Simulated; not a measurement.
# TbO2, PBE +U: a self-consistent calculation at fixed positions

Program: an electronic-structure code (development build), plane waves with its own PAW datasets. The cell is a known structure type with other elements put in, at an estimated volume. It was generated, and needn't be a real material.

## Input

Lengths are in Å, energies in eV and positions fractional. Keys for the starting density, mixing and convergence are left out.

```yaml
crystal:
  lattice:
    - [0.0, 2.59483587, 2.59483587]
    - [2.59483587, 0.0, 2.59483587]
    - [2.59483587, 2.59483587, 0.0]
  atoms:
    - { symbol: Tb, position: [0.0, 0.0, 0.0], spin: 7.0 }
    - { symbol: O, position: [0.25, 0.25, 0.25] }
    - { symbol: O, position: [0.75, 0.75, 0.75] }
kpoints:
  mp_grid: { grid: [6, 6, 6], shift: [0.0, 0.0, 0.0] }
magnetization:
  spin_polarized: true
scf:
  occupations: { method: fermi_dirac }
hamiltonian:
  pseudopotentials: { kind: paw }
  xc: pbe
  hubbard:
    projectors: all-electron-ortho-atomic
    sites: [{ species: Tb, l: f, u_eff: 4.27 }]
basis:
  ecutwfc: 420
```

## Result

- Free energy: -11081.3117 eV per cell, -3693.7706 eV per atom (its zero depends on the PAW datasets)
- Energy extrapolated to zero smearing: -11081.3014 eV per cell
- Valence electrons: 31
- k-points at the start of the run: 16
- Spin: collinear
- Total spin moment of the cell: about 6.9 μB

Electrons near each atom are the smooth valence density's integral over a sphere (radii in Å: Tb 1.40, O 0.95). The spheres may overlap, only waves up to 11 Å⁻¹ are summed, and the values aren't ionic charges. The spin moments are the program's own, from other spheres that don't overlap.

| Atom | Electrons | Spin moment, μB |
|---|---|---|
| Tb 1 | 16.94 | 6.40 |
| O 2 | 5.75 | 0.21 |
| O 3 | 5.75 | 0.21 |

Eigenvalues of the Hubbard occupation matrices (spin up; spin down):

- Tb 1 4f: 1.00 1.00 1.00 1.00 1.00 1.00 1.00; 0.03 0.03 0.03 0.07 0.07 0.07 0.34

Long-wave Fourier components of the smooth valence density, as its integral over the cell times exp(-iG·r), in electrons:

| h k l | d, Å | Re | Im |
|---|---|---|---|
| 0 0 1 | 2.996 | 11.4 | 0.00 |
| 0 1 0 | 2.996 | 11.4 | 0.00 |
| 1 0 0 | 2.996 | 11.4 | 0.00 |
| 1 1 1 | 2.996 | 11.4 | 0.00 |
| 0 1 1 | 2.595 | 1.85 | 0.00 |
| 1 0 1 | 2.595 | 1.85 | 0.00 |
| 1 1 0 | 2.595 | 1.85 | 0.00 |
| 0 1 -1 | 1.835 | 11.9 | 0.00 |
| 1 0 -1 | 1.835 | 11.9 | 0.00 |
| 1 1 2 | 1.835 | 11.9 | 0.00 |
| 1 2 1 | 1.835 | 11.9 | 0.00 |
| 1 -1 0 | 1.835 | 11.9 | 0.00 |
| 2 1 1 | 1.835 | 11.9 | 0.00 |
| 0 1 2 | 1.565 | 4.89 | 0.00 |

This state isn't known to be the ground state. An open f shell has many self-consistent states, and a run often ends in a higher one.
